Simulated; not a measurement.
# CaCuO2, a composed functional: a self-consistent calculation at fixed positions

Program: an electronic-structure code (development build), plane waves with its own PAW datasets. The cell matches entry 1525980 of the Crystallography Open Database, at 0.994 times its volume per atom.

## Input

Lengths are in Å, energies in eV and positions fractional. Keys for the starting density, mixing and convergence are left out.

```yaml
crystal:
  lattice:
    - [3.88917883, 0.0, 0.0]
    - [0.0, 3.88917883, 0.0]
    - [0.0, 0.0, 3.20455561]
  atoms:
    - { symbol: Ca, position: [0.5, 0.5, 0.5] }
    - { symbol: Cu, position: [0.0, 0.0, 0.0], spin: 1.0 }
    - { symbol: O, position: [0.0, 0.5, 0.0] }
    - { symbol: O, position: [0.5, 0.0, 0.0] }
kpoints:
  mp_grid: { grid: [3, 3, 3], shift: [0, 0, 0] }
magnetization:
  spin_polarized: true
scf:
  occupations: { method: fermi_dirac, width: 0.1224 }
hamiltonian:
  pseudopotentials: { kind: paw }
  xc:
    exchange: pbe
    correlation: pbe
    exx: { coeff: 0.18, omega: 0.32 }
basis:
  ecutwfc: 420
```

## Result

The hybrid ran on the mesh above. Its free energy and density were then corrected to a 5×5×6 mesh, by adding the change that a PBE run showed between the two meshes.

- Free energy: -9578.2731 eV per cell, -2394.5683 eV per atom (its zero depends on the PAW datasets)
- Valence electrons: 41
- k-points at the start of the run: 6
- Spin: collinear
- Total spin moment of the cell: about 0.1 μB

Electrons near each atom are the smooth valence density's integral over a sphere (radii in Å: Ca 1.40, Cu 1.40, O 0.95). The spheres may overlap, only waves up to 11 Å⁻¹ are summed, and the values aren't ionic charges. The spin moments are the program's own, from other spheres that don't overlap.

| Atom | Electrons | Spin moment, μB |
|---|---|---|
| Ca 1 | 8.55 | 0.00 |
| Cu 2 | 19.12 | 0.09 |
| O 3 | 5.70 | 0.00 |
| O 4 | 5.70 | 0.00 |

Long-wave Fourier components of the smooth valence density, as its integral over the cell times exp(-iG·r), in electrons:

| h k l | d, Å | Re | Im |
|---|---|---|---|
| 0 1 0 | 3.889 | 9.10 | 0.00 |
| 1 0 0 | 3.889 | 9.10 | 0.00 |
| 0 0 1 | 3.205 | 18.4 | 0.00 |
| 1 1 0 | 2.750 | 10.6 | 0.00 |
| 1 -1 0 | 2.750 | 10.6 | 0.00 |
| 0 1 1 | 2.473 | 17.8 | 0.00 |
| 0 1 -1 | 2.473 | 17.8 | 0.00 |
| 1 0 1 | 2.473 | 17.8 | 0.00 |
| 1 0 -1 | 2.473 | 17.8 | 0.00 |
| 1 1 1 | 2.087 | 1.61 | 0.00 |
| 1 1 -1 | 2.087 | 1.61 | 0.00 |
| 1 -1 1 | 2.087 | 1.61 | 0.00 |
| 1 -1 -1 | 2.087 | 1.61 | 0.00 |
| 0 2 0 | 1.945 | 20.4 | 0.00 |

This state isn't known to be the ground state.
